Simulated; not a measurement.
# Ho2BaNiO5, PBE: a self-consistent calculation at fixed positions

Program: an electronic-structure code (development build), plane waves with its own PAW datasets. The cell is strained, with displaced atoms. It was generated, and needn't be a real material.

## Input

Lengths are in Å, energies in eV and positions fractional. Keys for the starting density, mixing and convergence are left out.

```yaml
crystal:
  lattice:
    - [-0.011779, 5.613346, 0.027874]
    - [3.666267, -0.007715, 0.013582]
    - [1.806856, 2.775409, -5.484226]
  atoms:
    - { symbol: Ho, position: [0.180775, 0.669124, 0.574589] }
    - { symbol: Ho, position: [0.801457, 0.32321, 0.431453] }
    - { symbol: Ba, position: [0.538666, 0.546306, 0.958416] }
    - { symbol: Ni, position: [0.97972, 0.006828, 0.996836] }
    - { symbol: O, position: [0.399232, 0.161152, 0.701272] }
    - { symbol: O, position: [0.897728, 0.097075, 0.701974] }
    - { symbol: O, position: [0.628659, 0.857281, 0.288847] }
    - { symbol: O, position: [0.056269, 0.834048, 0.307011] }
    - { symbol: O, position: [0.946174, 0.504948, 0.046823] }
kpoints:
  mp_grid: { grid: [4, 5, 3], shift: [0.5, 0.5, 0.0] }
magnetization:
  spin_polarized: false
scf:
  occupations: { method: fermi_dirac }
  lower_state_search: "off"
hamiltonian:
  pseudopotentials: { kind: paw }
  xc: pbe
basis:
  ecutwfc: 420
```

## Result

- Free energy: -37267.3178 eV per cell, -4140.8131 eV per atom (its zero depends on the PAW datasets)
- Energy extrapolated to zero smearing: -37266.6734 eV per cell
- Valence electrons: 100
- k-points at the start of the run: 30
- Spin: not polarised

Electrons near each atom are the smooth valence density's integral over a sphere (radii in Å: Ho 1.40, Ba 1.40, Ni 1.38, O 0.95). The spheres may overlap, only waves up to 11 Å⁻¹ are summed, and the values aren't ionic charges.

| Atom | Electrons |
|---|---|
| Ho 1 | 19.26 |
| Ho 2 | 19.65 |
| Ba 3 | 7.49 |
| Ni 4 | 18.43 |
| O 5 | 5.67 |
| O 6 | 5.80 |
| O 7 | 5.65 |
| O 8 | 5.76 |
| O 9 | 5.80 |

Long-wave Fourier components of the smooth valence density, as its integral over the cell times exp(-iG·r), in electrons:

| h k l | d, Å | Re | Im |
|---|---|---|---|
| 0 0 1 | 5.505 | -10.6 | 1.12 |
| 1 0 0 | 5.021 | 28.9 | 8.28 |
| 1 0 1 | 4.981 | 18.5 | 1.07 |
| 0 1 0 | 3.486 | 3.56 | 1.55 |
| 0 1 1 | 3.471 | 17.2 | 2.07 |
| 1 0 -1 | 3.086 | -8.75 | 5.11 |
| 1 -1 0 | 3.075 | -11.6 | -0.24 |
| 1 1 1 | 3.063 | -12.5 | -1.24 |
| 1 0 2 | 3.058 | -0.20 | -0.43 |
| 2 0 1 | 2.807 | 27.3 | 5.82 |
| 0 0 2 | 2.752 | 20.9 | -1.07 |
| 1 1 0 | 2.690 | 26.8 | 3.72 |
| 1 -1 1 | 2.686 | 31.8 | 4.10 |
| 1 -1 -1 | 2.684 | 34.4 | 0.14 |

This state isn't known to be the ground state.
